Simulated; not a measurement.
# Sb2Ni6, PBE: a self-consistent calculation at fixed positions

Program: an electronic-structure code (development build), plane waves with its own PAW datasets. The cell is a known structure type with other elements put in, at an estimated volume. It was generated, and needn't be a real material.

## Input

Lengths are in Å, energies in eV and positions fractional. Keys for the starting density, mixing and convergence are left out.

```yaml
crystal:
  lattice:
    - [4.7251753, 0.0, 0.0]
    - [0.0, 4.7251753, 0.0]
    - [0.0, 0.0, 4.7251753]
  atoms:
    - { symbol: Sb, position: [0.0, 0.0, 0.0] }
    - { symbol: Sb, position: [0.5, 0.5, 0.5] }
    - { symbol: Ni, position: [0.25, 0.0, 0.5], spin: 2.0 }
    - { symbol: Ni, position: [0.5, 0.75, 0.0], spin: 2.0 }
    - { symbol: Ni, position: [0.75, 0.0, 0.5], spin: 2.0 }
    - { symbol: Ni, position: [0.5, 0.25, 0.0], spin: 2.0 }
    - { symbol: Ni, position: [0.0, 0.5, 0.75], spin: 2.0 }
    - { symbol: Ni, position: [0.0, 0.5, 0.25], spin: 2.0 }
kpoints:
  mp_grid: { grid: [4, 4, 4], shift: [0.0, 0.0, 0.0] }
magnetization:
  spin_polarized: true
scf:
  occupations: { method: gaussian, width: 0.0882 }
hamiltonian:
  pseudopotentials: { kind: paw }
  xc: pbe
basis:
  ecutwfc: 420
```

## Result

- Free energy: -48007.7936 eV per cell, -6000.9742 eV per atom (its zero depends on the PAW datasets)
- Energy extrapolated to zero smearing: -48007.7847 eV per cell
- Valence electrons: 138
- k-points at the start of the run: 10
- Spin: collinear, with every site's spin moment under 0.01 μB

Electrons near each atom are the smooth valence density's integral over a sphere (radii in Å: Sb 1.40, Ni 1.38). The spheres may overlap, only waves up to 11 Å⁻¹ are summed, and the values aren't ionic charges.

| Atom | Electrons |
|---|---|
| Sb 1 | 13.45 |
| Sb 2 | 13.45 |
| Ni 3 | 17.74 |
| Ni 4 | 17.74 |
| Ni 5 | 17.74 |
| Ni 6 | 17.74 |
| Ni 7 | 17.74 |
| Ni 8 | 17.74 |

Long-wave Fourier components of the smooth valence density, as its integral over the cell times exp(-iG·r), in electrons:

| h k l | d, Å | Re | Im |
|---|---|---|---|
| 0 1 1 | 3.341 | -9.40 | 0.00 |
| 0 1 -1 | 3.341 | -9.40 | 0.00 |
| 1 0 1 | 3.341 | -9.40 | 0.00 |
| 1 0 -1 | 3.341 | -9.40 | 0.00 |
| 1 1 0 | 3.341 | -9.40 | 0.00 |
| 1 -1 0 | 3.341 | -9.40 | 0.00 |
| 0 0 2 | 2.363 | 37.9 | 0.00 |
| 0 2 0 | 2.363 | 37.9 | 0.00 |
| 2 0 0 | 2.363 | 37.9 | 0.00 |
| 0 1 2 | 2.113 | 43.8 | 0.00 |
| 0 1 -2 | 2.113 | 43.8 | 0.00 |
| 0 2 1 | 2.113 | -43.8 | 0.00 |
| 0 2 -1 | 2.113 | -43.8 | 0.00 |
| 1 0 2 | 2.113 | -43.8 | 0.00 |

This state isn't known to be the ground state.
